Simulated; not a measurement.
# SeSc, r2SCAN: a self-consistent calculation at fixed positions

Program: an electronic-structure code (development build), plane waves with its own PAW datasets. The cell is a known structure type with other elements put in, at an estimated volume. It was generated, and needn't be a real material.

## Input

Lengths are in Å, energies in eV and positions fractional. Keys for the starting density, mixing and convergence are left out.

```yaml
crystal:
  lattice:
    - [0.0, 2.855829, 2.855829]
    - [2.855829, 0.0, 2.855829]
    - [2.855829, 2.855829, 0.0]
  atoms:
    - { symbol: Se, position: [0.5, 0.5, 0.5] }
    - { symbol: Sc, position: [0.0, 0.0, 0.0] }
kpoints:
  mp_grid: { grid: [6, 6, 6], shift: [0.0, 0.0, 0.0] }
magnetization:
  spin_polarized: false
scf:
  occupations: { method: gaussian, width: 0.0399 }
  lower_state_search: "off"
hamiltonian:
  pseudopotentials: { kind: paw }
  xc: r2scan
basis:
  ecutwfc: 500
```

## Result

- Free energy: -7622.1672 eV per cell, -3811.0836 eV per atom (its zero depends on the PAW datasets)
- Energy extrapolated to zero smearing: -7622.1666 eV per cell
- Valence electrons: 27
- k-points at the start of the run: 16
- Spin: not polarised

Electrons near each atom are the smooth valence density's integral over a sphere (radii in Å: Se 1.40, Sc 1.40). The spheres may overlap, only waves up to 11 Å⁻¹ are summed, and the values aren't ionic charges.

| Atom | Electrons |
|---|---|
| Se 1 | 15.17 |
| Sc 2 | 9.31 |

Long-wave Fourier components of the smooth valence density, as its integral over the cell times exp(-iG·r), in electrons:

| h k l | d, Å | Re | Im |
|---|---|---|---|
| 0 0 1 | 3.298 | -4.83 | 0.00 |
| 0 1 0 | 3.298 | -4.83 | 0.00 |
| 1 0 0 | 3.298 | -4.83 | 0.00 |
| 1 1 1 | 3.298 | -4.83 | 0.00 |
| 0 1 1 | 2.856 | 16.6 | 0.00 |
| 1 0 1 | 2.856 | 16.6 | 0.00 |
| 1 1 0 | 2.856 | 16.6 | 0.00 |
| 0 1 -1 | 2.019 | 12.0 | 0.00 |
| 1 0 -1 | 2.019 | 12.0 | 0.00 |
| 1 1 2 | 2.019 | 12.0 | 0.00 |
| 1 2 1 | 2.019 | 12.0 | 0.00 |
| 1 -1 0 | 2.019 | 12.0 | 0.00 |
| 2 1 1 | 2.019 | 12.0 | 0.00 |
| 0 1 2 | 1.722 | -3.32 | 0.00 |

This state isn't known to be the ground state.
